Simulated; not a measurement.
# Si2Te4, revPBE with spin-orbit coupling: a self-consistent calculation at fixed positions

Program: an electronic-structure code (development build), plane waves with its own PAW datasets. The cell is a known structure type with other elements put in, at an estimated volume, with no exact symmetry. It was generated, and needn't be a real material.

## Input

Lengths are in Å, energies in eV and positions fractional. Keys for the starting density, mixing and convergence are left out.

```yaml
crystal:
  lattice:
    - [-3.60668768, 3.56722353, 3.0562249]
    - [3.5857511, -3.57103433, 3.03612404]
    - [3.59039266, 3.55473931, -3.06069793]
  atoms:
    - { symbol: Si, position: [0.223921, 0.218853, 0.008416] }
    - { symbol: Si, position: [0.732974, 0.785338, 0.021312] }
    - { symbol: Te, position: [0.633492, 0.151102, 0.786482] }
    - { symbol: Te, position: [0.112613, 0.291471, 0.451277] }
    - { symbol: Te, position: [0.365955, 0.889358, 0.204668] }
    - { symbol: Te, position: [0.832737, 0.657814, 0.514989] }
kpoints:
  mp_grid: { grid: [4, 4, 4], shift: [0.0, 0.5, 0.0] }
magnetization:
  noncollinear: true
  spin_orbit: true
scf:
  occupations: { method: fermi_dirac, width: 0.0522 }
hamiltonian:
  pseudopotentials: { kind: paw_fr }
  xc: revpbe
basis:
  ecutwfc: 420
```

## Result

- Free energy: -29229.1780 eV per cell, -4871.5297 eV per atom (its zero depends on the PAW datasets)
- Energy extrapolated to zero smearing: -29229.1603 eV per cell
- Valence electrons: 72
- k-points at the start of the run: 32
- Spin: spinor wavefunctions, with every site's spin moment under 0.01 μB

Electrons near each atom are the smooth valence density's integral over a sphere (radii in Å: Si 1.40, Te 1.40). The spheres may overlap, only waves up to 11 Å⁻¹ are summed, and the values aren't ionic charges.

| Atom | Electrons |
|---|---|
| Si 1 | 2.89 |
| Si 2 | 2.93 |
| Te 3 | 13.97 |
| Te 4 | 14.03 |
| Te 5 | 14.00 |
| Te 6 | 13.96 |

Long-wave Fourier components of the smooth valence density, as its integral over the cell times exp(-iG·r), in electrons:

| h k l | d, Å | Re | Im |
|---|---|---|---|
| 1 -1 0 | 5.066 | -9.28 | -2.46 |
| 0 0 1 | 5.043 | -13.6 | -2.93 |
| 1 0 -1 | 4.660 | 1.92 | -1.12 |
| 0 1 -1 | 4.632 | 2.01 | 2.85 |
| 0 1 0 | 4.629 | 7.65 | -3.75 |
| 1 0 0 | 4.627 | -0.81 | 2.71 |
| 1 -1 -1 | 3.588 | -15.3 | 1.46 |
| 1 -1 1 | 3.561 | -8.17 | -1.39 |
| 1 1 -1 | 3.046 | 34.8 | 0.95 |
| 2 -1 -1 | 2.847 | -28.1 | -2.53 |
| 1 0 -2 | 2.840 | 21.9 | -1.16 |
| 1 -2 0 | 2.833 | -28.8 | -0.38 |
| 2 -1 0 | 2.832 | 28.2 | 4.63 |
| 1 -2 1 | 2.828 | 26.9 | 1.89 |

This state isn't known to be the ground state.
